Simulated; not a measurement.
# Bi2Cd2I2Se4, PBE: a self-consistent calculation at fixed positions

Program: an electronic-structure code (development build), plane waves with its own PAW datasets. The cell is strained, with displaced atoms. It was generated, and needn't be a real material.

## Input

Lengths are in Å, energies in eV and positions fractional. Keys for the starting density, mixing and convergence are left out.

```yaml
crystal:
  lattice:
    - [-0.034053, 4.224237, 0.058955]
    - [6.86894, -2.167597, 0.025766]
    - [0.074623, -0.144607, -10.321697]
  atoms:
    - { symbol: Bi, position: [0.316046, 0.569515, 0.319967] }
    - { symbol: Bi, position: [0.712364, 0.415674, 0.696065] }
    - { symbol: Cd, position: [0.999728, 0.978467, 0.522145] }
    - { symbol: Cd, position: [0.98058, 0.005941, 0.013268] }
    - { symbol: I, position: [0.404864, 0.746383, 0.918274] }
    - { symbol: I, position: [0.643967, 0.293106, 0.086443] }
    - { symbol: Se, position: [0.961565, 0.864389, 0.259224] }
    - { symbol: Se, position: [0.062182, 0.145248, 0.760445] }
    - { symbol: Se, position: [0.361608, 0.702335, 0.579596] }
    - { symbol: Se, position: [0.609503, 0.279464, 0.44261] }
kpoints:
  mp_grid: { grid: [5, 3, 2], shift: [0.5, 0.5, 0.0] }
magnetization:
  spin_polarized: false
scf:
  occupations: { method: fermi_dirac }
  lower_state_search: "off"
hamiltonian:
  pseudopotentials: { kind: paw }
  xc: pbe
basis:
  ecutwfc: 420
```

## Result

- Free energy: -78208.3994 eV per cell, -7820.8399 eV per atom (its zero depends on the PAW datasets)
- Energy extrapolated to zero smearing: -78208.3992 eV per cell
- Valence electrons: 168
- k-points at the start of the run: 16
- Spin: not polarised

Electrons near each atom are the smooth valence density's integral over a sphere (radii in Å: Bi 1.40, Cd 1.40, I 1.40, Se 1.40). The spheres may overlap, only waves up to 11 Å⁻¹ are summed, and the values aren't ionic charges.

| Atom | Electrons |
|---|---|
| Bi 1 | 12.58 |
| Bi 2 | 12.63 |
| Cd 3 | 18.57 |
| Cd 4 | 18.66 |
| I 5 | 15.12 |
| I 6 | 15.09 |
| Se 7 | 14.91 |
| Se 8 | 14.96 |
| Se 9 | 14.94 |
| Se 10 | 14.91 |

Long-wave Fourier components of the smooth valence density, as its integral over the cell times exp(-iG·r), in electrons:

| h k l | d, Å | Re | Im |
|---|---|---|---|
| 0 0 1 | 10.319 | -10.4 | 3.11 |
| 0 1 0 | 6.851 | 20.8 | 0.31 |
| 0 1 -1 | 5.711 | 4.76 | -3.76 |
| 0 1 1 | 5.705 | 17.1 | -1.56 |
| 0 0 2 | 5.160 | 21.1 | -5.38 |
| 0 1 -2 | 4.124 | 30.5 | 3.36 |
| 0 1 2 | 4.119 | 12.9 | -0.94 |
| 1 -1 0 | 4.054 | 22.2 | -0.14 |
| 1 0 0 | 4.017 | 12.9 | 1.87 |
| 1 -1 -1 | 3.808 | 15.0 | 7.35 |
| 1 0 -1 | 3.778 | -3.25 | 5.01 |
| 1 -1 1 | 3.739 | -13.3 | 4.10 |
| 1 0 1 | 3.710 | 9.90 | 5.23 |
| 0 0 3 | 3.440 | 10.1 | 1.26 |

This state isn't known to be the ground state.
